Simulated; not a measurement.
# O4PCSH5, r2SCAN: a self-consistent calculation at fixed positions

Program: an electronic-structure code (development build), plane waves with its own PAW datasets. The system is an isolated atom, molecule or cluster in a periodic box.

## Input

Lengths are in Å, energies in eV and positions fractional. Keys for the starting density, mixing and convergence are left out.

```yaml
crystal:
  lattice:
    - [13.596668, 0.0, 0.0]
    - [0.0, 13.747546, 0.0]
    - [0.0, 0.0, 11.896303]
  atoms:
    - { symbol: O, position: [0.502167851, 0.361648399, 0.484591555] }
    - { symbol: P, position: [0.617427628, 0.406163666, 0.461738321] }
    - { symbol: O, position: [0.589821842, 0.527981588, 0.437221368] }
    - { symbol: C, position: [0.570213438, 0.575127394, 0.539087177] }
    - { symbol: O, position: [0.48128163, 0.544488193, 0.587174265] }
    - { symbol: S, position: [0.387100372, 0.597581857, 0.513965795] }
    - { symbol: O, position: [0.384990646, 0.519090315, 0.403216445] }
    - { symbol: H, position: [0.475611964, 0.348919378, 0.409608677] }
    - { symbol: H, position: [0.647208786, 0.412452726, 0.571925293] }
    - { symbol: H, position: [0.630129001, 0.557908291, 0.596783555] }
    - { symbol: H, position: [0.572324919, 0.651080622, 0.525085454] }
    - { symbol: H, position: [0.352791214, 0.458947662, 0.43023907] }
kpoints:
  mp_grid: { grid: [1, 1, 1], shift: [0.0, 0.0, 0.0] }
magnetization:
  spin_polarized: false
scf:
  occupations: { method: gaussian, width: 0.0255 }
  lower_state_search: "off"
hamiltonian:
  pseudopotentials: { kind: paw }
  xc: r2scan
basis:
  ecutwfc: 500
```

## Result

- Free energy: -4266.6320 eV per cell, -355.5527 eV per atom (its zero depends on the PAW datasets)
- Energy extrapolated to zero smearing: -4266.6320 eV per cell
- Valence electrons: 44
- k-points at the start of the run: 1
- Spin: not polarised

Electrons near each atom are the smooth valence density's integral over a sphere (radii in Å: O 0.95, P 1.39, C 1.06, S 1.32, H 0.66). The spheres may overlap, only waves up to 11 Å⁻¹ are summed, and the values aren't ionic charges.

| Atom | Electrons |
|---|---|
| O 1 | 5.91 |
| P 2 | 5.73 |
| O 3 | 5.92 |
| C 4 | 5.08 |
| O 5 | 5.89 |
| S 6 | 5.89 |
| O 7 | 5.85 |
| H 8 | 1.02 |
| H 9 | 0.81 |
| H 10 | 0.90 |
| H 11 | 0.94 |
| H 12 | 1.00 |

Long-wave Fourier components of the smooth valence density, as its integral over the cell times exp(-iG·r), in electrons:

| h k l | d, Å | Re | Im |
|---|---|---|---|
| 0 1 0 | 13.748 | -37.1 | 0.95 |
| 1 0 0 | 13.597 | -36.3 | 0.73 |
| 0 0 1 | 11.896 | -39.2 | -2.64 |
| 1 1 0 | 9.667 | 33.2 | -0.76 |
| 1 -1 0 | 9.667 | 27.7 | 0.03 |
| 0 1 1 | 8.996 | 30.7 | 1.83 |
| 0 1 -1 | 8.996 | 35.1 | -2.98 |
| 1 0 1 | 8.953 | 31.5 | 0.50 |
| 1 0 -1 | 8.953 | 33.4 | -2.49 |
| 1 1 1 | 7.502 | -26.5 | -0.87 |
| 1 1 -1 | 7.502 | -32.6 | 2.32 |
| 1 -1 1 | 7.502 | -25.5 | -0.37 |
| 1 -1 -1 | 7.502 | -23.6 | 1.60 |
| 0 2 0 | 6.874 | 21.4 | -4.13 |

This state isn't known to be the ground state.
